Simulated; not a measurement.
# Sn4Ir4Ce4, PBE: a self-consistent calculation at fixed positions

Program: an electronic-structure code (development build), plane waves with its own PAW datasets. The cell is a known structure type with other elements put in, then strained and with its atoms displaced. It was generated, and needn't be a real material.

## Input

Lengths are in Å, energies in eV and positions fractional. Keys for the starting density, mixing and convergence are left out.

```yaml
crystal:
  lattice:
    - [7.377707, -0.00898, -0.084042]
    - [-0.005554, 4.597912, 0.03025]
    - [-0.089996, 0.052371, 7.926148]
  atoms:
    - { symbol: Sn, position: [0.34391, 0.217765, 0.439802] }
    - { symbol: Sn, position: [0.187636, 0.741484, 0.92085] }
    - { symbol: Sn, position: [0.817745, 0.247976, 0.091836] }
    - { symbol: Sn, position: [0.698445, 0.703612, 0.573804] }
    - { symbol: Ir, position: [0.684038, 0.246053, 0.439192] }
    - { symbol: Ir, position: [0.832139, 0.725451, 0.932668] }
    - { symbol: Ir, position: [0.195289, 0.26241, 0.089741] }
    - { symbol: Ir, position: [0.30832, 0.722903, 0.568415] }
    - { symbol: Ce, position: [0.993869, 0.289642, 0.685292] }
    - { symbol: Ce, position: [0.513764, 0.76987, 0.199235] }
    - { symbol: Ce, position: [0.471758, 0.215109, 0.807596] }
    - { symbol: Ce, position: [0.981385, 0.760357, 0.290663] }
kpoints:
  mp_grid: { grid: [3, 4, 3], shift: [0.5, 0.5, 0.0] }
magnetization:
  spin_polarized: false
scf:
  occupations: { method: fermi_dirac }
  lower_state_search: "off"
hamiltonian:
  pseudopotentials: { kind: paw }
  xc: pbe
basis:
  ecutwfc: 420
```

## Result

- Free energy: -98146.5194 eV per cell, -8178.8766 eV per atom (its zero depends on the PAW datasets)
- Energy extrapolated to zero smearing: -98146.1330 eV per cell
- Valence electrons: 172
- k-points at the start of the run: 18
- Spin: not polarised

Electrons near each atom are the smooth valence density's integral over a sphere (radii in Å: Sn 1.40, Ir 1.40, Ce 1.40). The spheres may overlap, only waves up to 11 Å⁻¹ are summed, and the values aren't ionic charges.

| Atom | Electrons |
|---|---|
| Sn 1 | 12.70 |
| Sn 2 | 12.57 |
| Sn 3 | 12.58 |
| Sn 4 | 12.65 |
| Ir 5 | 16.23 |
| Ir 6 | 16.03 |
| Ir 7 | 15.95 |
| Ir 8 | 16.05 |
| Ce 9 | 9.37 |
| Ce 10 | 9.35 |
| Ce 11 | 9.35 |
| Ce 12 | 9.39 |

Long-wave Fourier components of the smooth valence density, as its integral over the cell times exp(-iG·r), in electrons:

| h k l | d, Å | Re | Im |
|---|---|---|---|
| 0 0 1 | 7.924 | -2.41 | -1.79 |
| 1 0 0 | 7.376 | 0.20 | 0.54 |
| 1 0 -1 | 5.461 | 23.1 | -2.62 |
| 1 0 1 | 5.339 | 29.7 | -1.76 |
| 0 1 0 | 4.598 | -5.23 | -0.17 |
| 0 1 1 | 4.000 | -14.0 | -2.34 |
| 0 0 2 | 3.962 | 32.6 | -5.84 |
| 0 1 -1 | 3.954 | 15.5 | 7.71 |
| 1 -1 0 | 3.906 | -3.79 | -7.04 |
| 1 1 0 | 3.898 | -5.07 | 2.10 |
| 2 0 0 | 3.688 | -32.7 | 8.46 |
| 1 -1 -1 | 3.536 | 4.49 | 4.14 |
| 1 0 -2 | 3.524 | 1.86 | 3.45 |
| 1 1 -1 | 3.499 | -10.2 | 1.75 |

This state isn't known to be the ground state.
